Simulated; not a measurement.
# Ba2CaWO6, r2SCAN: a self-consistent calculation at fixed positions

Program: an electronic-structure code (development build), plane waves with its own PAW datasets. The cell is a slab in vacuum. It was generated, and needn't be a real material.

## Input

Lengths are in Å, energies in eV and positions fractional. Keys for the starting density, mixing and convergence are left out.

```yaml
crystal:
  lattice:
    - [5.695381, 0.0, 0.0]
    - [2.953247, 5.354735, 0.0]
    - [0.0, 0.0, 13.36318]
  atoms:
    - { symbol: Ba, position: [0.210685, 0.202329, 0.054289] }
    - { symbol: Ba, position: [0.547758, 0.553488, 0.234058] }
    - { symbol: Ca, position: [0.861105, 0.887537, 0.143246] }
    - { symbol: W, position: [0.20256, 0.22257, 0.3253] }
    - { symbol: O, position: [0.056525, 0.525312, 0.236407] }
    - { symbol: O, position: [0.691389, 0.242346, 0.042559] }
    - { symbol: O, position: [0.041328, 0.059328, 0.242262] }
    - { symbol: O, position: [0.526846, 0.047953, 0.234543] }
    - { symbol: O, position: [0.710157, 0.684898, 0.040886] }
    - { symbol: O, position: [0.243368, 0.696634, 0.046921] }
kpoints:
  mp_grid: { grid: [4, 4, 1], shift: [0.5, 0.0, 0.0] }
magnetization:
  spin_polarized: false
scf:
  occupations: { method: fermi_dirac }
  lower_state_search: "off"
hamiltonian:
  pseudopotentials: { kind: paw }
  xc: r2scan
basis:
  ecutwfc: 500
```

## Result

- Free energy: -27555.9344 eV per cell, -2755.5934 eV per atom (its zero depends on the PAW datasets)
- Energy extrapolated to zero smearing: -27555.7095 eV per cell
- Valence electrons: 80
- k-points at the start of the run: 8
- Spin: not polarised

Electrons near each atom are the smooth valence density's integral over a sphere (radii in Å: Ba 1.40, Ca 1.40, W 1.40, O 0.95). The spheres may overlap, only waves up to 11 Å⁻¹ are summed, and the values aren't ionic charges.

| Atom | Electrons |
|---|---|
| Ba 1 | 7.31 |
| Ba 2 | 7.33 |
| Ca 3 | 8.89 |
| W 4 | 12.32 |
| O 5 | 5.62 |
| O 6 | 5.41 |
| O 7 | 5.62 |
| O 8 | 5.64 |
| O 9 | 5.38 |
| O 10 | 5.37 |

Long-wave Fourier components of the smooth valence density, as the integral over the cell of the density times exp(-iG·r), in electrons:

| h k l | d, Å | Re | Im |
|---|---|---|---|
| 0 0 1 | 13.363 | 28.4 | -54.3 |
| 0 0 2 | 6.682 | -12.5 | -16.9 |
| 0 1 0 | 5.355 | 4.83 | -7.72 |
| 1 1 0 | 5.069 | -9.27 | -1.26 |
| 1 0 0 | 4.987 | 5.52 | -5.71 |
| 0 1 1 | 4.971 | -6.26 | 1.98 |
| 0 1 -1 | 4.971 | 7.27 | 11.8 |
| 1 1 1 | 4.740 | 4.15 | 13.2 |
| 1 1 -1 | 4.740 | 5.42 | -4.05 |
| 1 0 1 | 4.672 | -6.17 | 2.03 |
| 1 0 -1 | 4.672 | 5.12 | 13.0 |
| 0 0 3 | 4.454 | 11.7 | 2.99 |
| 0 1 2 | 4.178 | 7.47 | 2.49 |
| 0 1 -2 | 4.178 | -14.8 | 7.61 |

This state isn't known to be the ground state.
